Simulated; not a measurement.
# Ir2O6Bi2, r2SCAN +U: a self-consistent calculation at fixed positions

Program: an electronic-structure code (development build), plane waves with its own PAW datasets. The cell is a known structure type with other elements put in, at an estimated volume. It was generated, and needn't be a real material.

## Input

Lengths are in Å, energies in eV and positions fractional. Keys for the starting density, mixing and convergence are left out.

```yaml
crystal:
  lattice:
    - [0.0, 4.09389086, 4.09389086]
    - [4.09389086, 0.0, 4.09389086]
    - [4.09389086, 4.09389086, 0.0]
  atoms:
    - { symbol: Ir, position: [0.0, 0.0, 0.0], spin: 4.0 }
    - { symbol: Ir, position: [0.5, 0.5, 0.5], spin: 4.0 }
    - { symbol: O, position: [0.75, 0.25, 0.25] }
    - { symbol: O, position: [0.25, 0.75, 0.75] }
    - { symbol: O, position: [0.25, 0.75, 0.25] }
    - { symbol: O, position: [0.75, 0.25, 0.75] }
    - { symbol: O, position: [0.25, 0.25, 0.75] }
    - { symbol: O, position: [0.75, 0.75, 0.25] }
    - { symbol: Bi, position: [0.25, 0.25, 0.25] }
    - { symbol: Bi, position: [0.75, 0.75, 0.75] }
kpoints:
  mp_grid: { grid: [4, 4, 4], shift: [0.0, 0.0, 0.0] }
magnetization:
  spin_polarized: true
scf:
  occupations: { method: fermi_dirac }
hamiltonian:
  pseudopotentials: { kind: paw }
  xc: r2scan
  hubbard:
    projectors: all-electron-ortho-atomic
    sites: [{ species: Ir, l: d, u_eff: 3.7 }]
basis:
  ecutwfc: 500
```

## Result

- Free energy: -52116.3914 eV per cell, -5211.6391 eV per atom (its zero depends on the PAW datasets)
- Energy extrapolated to zero smearing: -52116.3807 eV per cell
- Valence electrons: 100
- k-points at the start of the run: 8
- Spin: collinear, with every site's spin moment under 0.01 μB

Electrons near each atom are the smooth valence density's integral over a sphere (radii in Å: Ir 1.40, O 0.95, Bi 1.40). The spheres may overlap, only waves up to 11 Å⁻¹ are summed, and the values aren't ionic charges.

| Atom | Electrons |
|---|---|
| Ir 1 | 16.23 |
| Ir 2 | 16.23 |
| O 3 | 5.66 |
| O 4 | 5.66 |
| O 5 | 5.66 |
| O 6 | 5.66 |
| O 7 | 5.66 |
| O 8 | 5.66 |
| Bi 9 | 12.30 |
| Bi 10 | 12.30 |

Long-wave Fourier components of the smooth valence density, as its integral over the cell times exp(-iG·r), in electrons:

| h k l | d, Å | Re | Im |
|---|---|---|---|
| 0 1 1 | 4.094 | 15.1 | 0.00 |
| 1 0 1 | 4.094 | 15.1 | 0.00 |
| 1 1 0 | 4.094 | 15.1 | 0.00 |
| 1 2 1 | 2.895 | 25.2 | 0.00 |
| 2 1 1 | 2.895 | 25.2 | 0.00 |
| 0 1 -1 | 2.895 | 25.2 | 0.00 |
| 1 0 -1 | 2.895 | 25.2 | 0.00 |
| 1 1 2 | 2.895 | 25.2 | 0.00 |
| 1 -1 0 | 2.895 | 25.2 | 0.00 |
| 0 0 2 | 2.364 | -18.6 | 0.00 |
| 0 2 0 | 2.364 | -18.6 | 0.00 |
| 2 0 0 | 2.364 | -18.6 | 0.00 |
| 2 2 2 | 2.364 | -18.6 | 0.00 |
| 0 2 2 | 2.047 | 39.7 | 0.00 |

This state isn't known to be the ground state.
